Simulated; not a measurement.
# Te2Zr2, LDA: a self-consistent calculation at fixed positions

Program: an electronic-structure code (development build), plane waves with its own PAW datasets. The cell matches entry 1541223 of the Crystallography Open Database, at 1.002 times its volume per atom.

## Input

Lengths are in Å, energies in eV and positions fractional. Keys for the starting density, mixing and convergence are left out.

```yaml
crystal:
  lattice:
    - [3.95320046, 0.0, 0.0]
    - [-1.97660023, 3.42357168, 0.0]
    - [0.0, 0.0, 6.64538002]
  atoms:
    - { symbol: Te, position: [0.0, 0.0, 0.0] }
    - { symbol: Te, position: [0.0, 0.0, 0.5] }
    - { symbol: Zr, position: [0.3333, 0.6667, 0.25] }
    - { symbol: Zr, position: [0.6666, 0.3333, 0.75] }
kpoints:
  mp_grid: { grid: [5, 5, 3], shift: [0.0, 0.0, 0.0] }
magnetization:
  spin_polarized: false
scf:
  occupations: { method: fermi_dirac }
hamiltonian:
  pseudopotentials: { kind: paw }
  xc: lda
basis:
  ecutwfc: 420
```

## Result

- Free energy: -21811.5250 eV per cell, -5452.8813 eV per atom (its zero depends on the PAW datasets)
- Energy extrapolated to zero smearing: -21811.4765 eV per cell
- Valence electrons: 56
- k-points at the start of the run: 18
- Spin: not polarised

Electrons near each atom are the smooth valence density's integral over a sphere (radii in Å: Te 1.40, Zr 1.40). The spheres may overlap, only waves up to 11 Å⁻¹ are summed, and the values aren't ionic charges.

| Atom | Electrons |
|---|---|
| Te 1 | 14.50 |
| Te 2 | 14.50 |
| Zr 3 | 10.23 |
| Zr 4 | 10.23 |

Long-wave Fourier components of the smooth valence density, as the integral over the cell of the density times exp(-iG·r), in electrons:

| h k l | d, Å | Re | Im |
|---|---|---|---|
| 1 0 0 | 3.424 | 14.1 | 0.00 |
| 1 -1 0 | 3.424 | 14.1 | 0.00 |
| 0 1 0 | 3.424 | 14.1 | 0.00 |
| 0 0 2 | 3.323 | 7.09 | 0.00 |
| 1 0 1 | 3.043 | -10.4 | 0.00 |
| 1 0 -1 | 3.043 | 10.4 | 0.00 |
| 1 -1 1 | 3.043 | 10.4 | 0.00 |
| 1 -1 -1 | 3.043 | -10.4 | 0.00 |
| 0 1 1 | 3.043 | 10.4 | 0.00 |
| 0 1 -1 | 3.043 | -10.4 | 0.00 |
| 1 0 2 | 2.384 | 19.3 | 0.00 |
| 1 0 -2 | 2.384 | 19.3 | 0.00 |
| 1 -1 2 | 2.384 | 19.3 | 0.00 |
| 1 -1 -2 | 2.384 | 19.3 | 0.00 |

This state isn't known to be the ground state.
